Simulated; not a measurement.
# CdTe, a composed functional: a self-consistent calculation at fixed positions

Program: an electronic-structure code (development build), plane waves with its own PAW datasets. The cell is a known structure type with other elements put in, at an estimated volume. It was generated, and needn't be a real material.

## Input

Lengths are in Å, energies in eV and positions fractional. Keys for the starting density, mixing and convergence are left out.

```yaml
crystal:
  lattice:
    - [0.0, 3.057477, 3.057477]
    - [3.057477, 0.0, 3.057477]
    - [3.057477, 3.057477, 0.0]
  atoms:
    - { symbol: Cd, position: [0.0, 0.0, 0.0] }
    - { symbol: Te, position: [0.5, 0.5, 0.5] }
kpoints:
  mp_grid: { grid: [5, 5, 5], shift: [0.0, 0.0, 0.0] }
magnetization:
  spin_polarized: false
scf:
  occupations: { method: fermi_dirac }
  lower_state_search: "off"
hamiltonian:
  pseudopotentials: { kind: paw }
  xc: { exchange: { pbe: 0.44, rpw86: 0.56 }, correlation: vwn5 }
basis:
  ecutwfc: 420
```

## Result

- Free energy: -15405.3513 eV per cell, -7702.6757 eV per atom (its zero depends on the PAW datasets)
- Energy extrapolated to zero smearing: -15405.3350 eV per cell
- Valence electrons: 36
- k-points at the start of the run: 10
- Spin: not polarised

Electrons near each atom are the smooth valence density's integral over a sphere (radii in Å: Cd 1.40, Te 1.40). The spheres may overlap, only waves up to 11 Å⁻¹ are summed, and the values aren't ionic charges.

| Atom | Electrons |
|---|---|
| Cd 1 | 18.64 |
| Te 2 | 14.19 |

Long-wave Fourier components of the smooth valence density, as its integral over the cell times exp(-iG·r), in electrons:

| h k l | d, Å | Re | Im |
|---|---|---|---|
| 0 0 1 | 3.530 | 4.07 | 0.00 |
| 0 1 0 | 3.530 | 4.07 | 0.00 |
| 1 0 0 | 3.530 | 4.07 | 0.00 |
| 1 1 1 | 3.530 | 4.07 | 0.00 |
| 0 1 1 | 3.058 | 23.2 | 0.00 |
| 1 0 1 | 3.058 | 23.2 | 0.00 |
| 1 1 0 | 3.058 | 23.2 | 0.00 |
| 0 1 -1 | 2.162 | 16.8 | 0.00 |
| 1 0 -1 | 2.162 | 16.8 | 0.00 |
| 1 1 2 | 2.162 | 16.8 | 0.00 |
| 1 2 1 | 2.162 | 16.8 | 0.00 |
| 1 -1 0 | 2.162 | 16.8 | 0.00 |
| 2 1 1 | 2.162 | 16.8 | 0.00 |
| 1 1 -1 | 1.844 | 3.02 | 0.00 |

This state isn't known to be the ground state.
